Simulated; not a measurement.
# O8I4Bi4Ba4, a composed functional: a self-consistent calculation at fixed positions

Program: an electronic-structure code (development build), plane waves with its own PAW datasets. The cell is disordered. It was generated, and needn't be a real material.

## Input

Lengths are in Å, energies in eV and positions fractional. Keys for the starting density, mixing and convergence are left out.

```yaml
crystal:
  lattice:
    - [8.560091, -1.551908, -0.403758]
    - [-0.548681, 7.672249, -0.316553]
    - [1.071517, 0.605154, 8.052518]
  atoms:
    - { symbol: O, position: [0.36527, 0.544058, 0.885787] }
    - { symbol: O, position: [0.126876, 0.715425, 0.161712] }
    - { symbol: O, position: [0.941948, 0.253899, 0.672251] }
    - { symbol: O, position: [0.346549, 0.768576, 0.762918] }
    - { symbol: O, position: [0.961361, 0.00322, 0.459873] }
    - { symbol: O, position: [0.214465, 0.126859, 0.073357] }
    - { symbol: O, position: [0.601285, 0.753026, 0.857321] }
    - { symbol: O, position: [0.15142, 0.382486, 0.497424] }
    - { symbol: I, position: [0.300322, 0.765261, 0.398393] }
    - { symbol: I, position: [0.822048, 0.021694, 0.894207] }
    - { symbol: I, position: [0.391211, 0.314886, 0.348439] }
    - { symbol: I, position: [0.525395, 0.657765, 0.153315] }
    - { symbol: Bi, position: [0.478998, 0.036358, 0.128793] }
    - { symbol: Bi, position: [0.872559, 0.825771, 0.205546] }
    - { symbol: Bi, position: [0.51077, 0.592831, 0.596353] }
    - { symbol: Bi, position: [0.680501, 0.416824, 0.943542] }
    - { symbol: Ba, position: [0.971055, 0.321307, 0.193009] }
    - { symbol: Ba, position: [0.637244, 0.067318, 0.534338] }
    - { symbol: Ba, position: [0.206348, 0.08083, 0.710037] }
    - { symbol: Ba, position: [0.919976, 0.622746, 0.587299] }
kpoints:
  mp_grid: { grid: [2, 3, 3], shift: [0.5, 0.5, 0.5] }
magnetization:
  spin_polarized: false
scf:
  occupations: { method: gaussian, width: 0.0297 }
  lower_state_search: "off"
hamiltonian:
  pseudopotentials: { kind: paw }
  xc: { exchange: r2scan, correlation: pbe }
basis:
  ecutwfc: 500
```

## Result

- Free energy: -108134.5365 eV per cell, -5406.7268 eV per atom (its zero depends on the PAW datasets)
- Energy extrapolated to zero smearing: -108134.5335 eV per cell
- Valence electrons: 216
- k-points at the start of the run: 9
- Spin: not polarised

Electrons near each atom are the smooth valence density's integral over a sphere (radii in Å: O 0.95, I 1.40, Bi 1.40, Ba 1.40). The spheres may overlap, only waves up to 11 Å⁻¹ are summed, and the values aren't ionic charges.

| Atom | Electrons |
|---|---|
| O 1 | 5.29 |
| O 2 | 5.41 |
| O 3 | 5.40 |
| O 4 | 5.36 |
| O 5 | 5.44 |
| O 6 | 5.42 |
| O 7 | 5.43 |
| O 8 | 5.40 |
| I 9 | 15.10 |
| I 10 | 15.06 |
| I 11 | 15.11 |
| I 12 | 15.12 |
| Bi 13 | 12.64 |
| Bi 14 | 12.61 |
| Bi 15 | 12.61 |
| Bi 16 | 12.75 |
| Ba 17 | 7.30 |
| Ba 18 | 7.33 |
| Ba 19 | 7.29 |
| Ba 20 | 7.32 |

Long-wave Fourier components of the smooth valence density, as the integral over the cell of the density times exp(-iG·r), in electrons:

| h k l | d, Å | Re | Im |
|---|---|---|---|
| 1 0 0 | 8.416 | -28.3 | -0.41 |
| 0 0 1 | 8.118 | 2.60 | -19.0 |
| 0 1 0 | 7.455 | 3.17 | 17.3 |
| 1 -1 0 | 6.428 | 20.3 | 22.7 |
| 1 0 1 | 6.087 | -23.5 | 34.2 |
| 1 0 -1 | 5.626 | 10.0 | 19.5 |
| 0 1 1 | 5.612 | 18.0 | -2.34 |
| 0 1 -1 | 5.378 | 2.10 | 1.77 |
| 1 -1 1 | 5.098 | -10.3 | -4.23 |
| 1 1 0 | 4.999 | 21.7 | -7.50 |
| 1 -1 -1 | 4.984 | 17.7 | -2.32 |
| 1 1 1 | 4.407 | 17.0 | 7.48 |
| 2 0 0 | 4.208 | 13.2 | 26.0 |
| 2 -1 0 | 4.129 | -9.52 | 8.42 |

This state isn't known to be the ground state.
